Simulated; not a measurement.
# As2Be4, HSE06: a self-consistent calculation at fixed positions

Program: an electronic-structure code (development build), plane waves with its own PAW datasets. The cell is a known structure type with other elements put in, then strained and with its atoms displaced. It was generated, and needn't be a real material.

## Input

Lengths are in Å, energies in eV and positions fractional. Keys for the starting density, mixing and convergence are left out.

```yaml
crystal:
  lattice:
    - [3.547251, 0.043367, -0.016813]
    - [0.043367, 3.606119, 0.02385]
    - [-0.026373, 0.037411, 5.535786]
  atoms:
    - { symbol: As, position: [0.023696, 0.524193, 0.710769] }
    - { symbol: As, position: [0.489521, 0.008753, 0.303057] }
    - { symbol: Be, position: [0.996247, 0.993987, 0.007401] }
    - { symbol: Be, position: [0.492968, 0.51224, 0.993565] }
    - { symbol: Be, position: [0.996532, 0.497776, 0.303781] }
    - { symbol: Be, position: [0.509982, 0.010005, 0.693175] }
kpoints:
  mp_grid: { grid: [4, 4, 2], shift: [0, 0, 0] }
magnetization:
  spin_polarized: false
scf:
  occupations: { method: fermi_dirac, width: 0.0189 }
hamiltonian:
  pseudopotentials: { kind: paw }
  xc: hse06
basis:
  ecutwfc: 420
```

## Result

The hybrid ran on the mesh above. Its free energy and density were then corrected to a 5×5×3 mesh, by adding the change that a PBE run showed between the two meshes.

- Free energy: -10084.1969 eV per cell, -1680.6995 eV per atom (its zero depends on the PAW datasets)
- Valence electrons: 38
- k-points at the start of the run: 20
- Spin: not polarised

Electrons near each atom are the smooth valence density's integral over a sphere (radii in Å: As 1.40, Be 1.31). The spheres may overlap, only waves up to 11 Å⁻¹ are summed, and the values aren't ionic charges.

| Atom | Electrons |
|---|---|
| As 1 | 14.37 |
| As 2 | 14.36 |
| Be 3 | 2.01 |
| Be 4 | 2.03 |
| Be 5 | 1.99 |
| Be 6 | 2.06 |

Long-wave Fourier components of the smooth valence density, as its integral over the cell times exp(-iG·r), in electrons:

| h k l | d, Å | Re | Im |
|---|---|---|---|
| 0 0 1 | 5.535 | -5.66 | 0.31 |
| 0 1 0 | 3.605 | 0.12 | 1.12 |
| 1 0 0 | 3.546 | -0.10 | -2.31 |
| 0 1 1 | 3.040 | -2.89 | -18.4 |
| 0 1 -1 | 3.002 | 1.10 | 18.1 |
| 1 0 -1 | 2.999 | 0.08 | -17.5 |
| 1 0 1 | 2.973 | 1.67 | 18.5 |
| 0 0 2 | 2.768 | -15.7 | 1.37 |
| 1 1 0 | 2.559 | -17.6 | 2.63 |
| 1 -1 0 | 2.498 | -17.6 | -1.05 |
| 1 1 1 | 2.325 | 2.62 | -0.39 |
| 1 1 -1 | 2.321 | 7.58 | -0.69 |
| 1 -1 -1 | 2.291 | 5.97 | 0.61 |
| 1 -1 1 | 2.263 | 4.05 | 0.08 |

This state isn't known to be the ground state.
